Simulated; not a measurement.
# Bi2IErO4, r2SCAN: a self-consistent calculation at fixed positions

Program: an electronic-structure code (development build), plane waves with its own PAW datasets. The cell is a known structure type with other elements put in, at an estimated volume. It was generated, and needn't be a real material.

## Input

Lengths are in Å, energies in eV and positions fractional. Keys for the starting density, mixing and convergence are left out.

```yaml
crystal:
  lattice:
    - [3.85101959, 0.0, 0.0]
    - [0.0, 3.85101959, 0.0]
    - [0.0, 0.0, 9.42764718]
  atoms:
    - { symbol: Bi, position: [0.5, 0.5, 0.7409] }
    - { symbol: Bi, position: [0.5, 0.5, 0.2591] }
    - { symbol: I, position: [0.0, 0.0, 0.5] }
    - { symbol: Er, position: [0.0, 0.0, 0.0], spin: 3.0 }
    - { symbol: O, position: [0.5, 0.0, 0.857] }
    - { symbol: O, position: [0.0, 0.5, 0.857] }
    - { symbol: O, position: [0.5, 0.0, 0.143] }
    - { symbol: O, position: [0.0, 0.5, 0.143] }
kpoints:
  mp_grid: { grid: [5, 5, 2], shift: [0.0, 0.0, 0.0] }
magnetization:
  spin_polarized: true
scf:
  occupations: { method: gaussian, width: 0.2028 }
hamiltonian:
  pseudopotentials: { kind: paw }
  xc: r2scan
basis:
  ecutwfc: 500
```

## Result

- Free energy: -46730.1605 eV per cell, -5841.2701 eV per atom (its zero depends on the PAW datasets)
- Energy extrapolated to zero smearing: -46730.1605 eV per cell
- Valence electrons: 93
- k-points at the start of the run: 26 (the crystal's symmetry wasn't imposed)
- Spin: collinear
- Total spin moment of the cell: about 3.0 μB

Electrons near each atom are the smooth valence density's integral over a sphere (radii in Å: Bi 1.40, I 1.40, Er 1.40, O 0.95). The spheres may overlap, only waves up to 11 Å⁻¹ are summed, and the values aren't ionic charges. The spin moments are the program's own, from other spheres that don't overlap.

| Atom | Electrons | Spin moment, μB |
|---|---|---|
| Bi 1 | 12.76 | 0.00 |
| Bi 2 | 12.76 | 0.00 |
| I 3 | 15.17 | 0.00 |
| Er 4 | 19.91 | 2.95 |
| O 5 | 5.76 | 0.01 |
| O 6 | 5.76 | 0.01 |
| O 7 | 5.76 | 0.01 |
| O 8 | 5.76 | 0.01 |

Long-wave Fourier components of the smooth valence density, as its integral over the cell times exp(-iG·r), in electrons:

| h k l | d, Å | Re | Im |
|---|---|---|---|
| 0 0 1 | 9.428 | 17.8 | 0.00 |
| 0 0 2 | 4.714 | 4.65 | 0.00 |
| 0 1 0 | 3.851 | 9.33 | 0.00 |
| 1 0 0 | 3.851 | 9.33 | 0.00 |
| 0 1 1 | 3.565 | 5.52 | 0.00 |
| 0 1 -1 | 3.565 | 5.52 | 0.00 |
| 1 0 1 | 3.565 | 5.52 | 0.00 |
| 1 0 -1 | 3.565 | 5.52 | 0.00 |
| 0 0 3 | 3.143 | -9.71 | 0.00 |
| 0 1 2 | 2.982 | 39.9 | 0.00 |
| 0 1 -2 | 2.982 | 39.9 | 0.00 |
| 1 0 2 | 2.982 | 39.9 | 0.00 |
| 1 0 -2 | 2.982 | 39.9 | 0.00 |
| 1 1 0 | 2.723 | 19.8 | 0.00 |

This state isn't known to be the ground state. An open f shell has many self-consistent states, and a run often ends in a higher one.
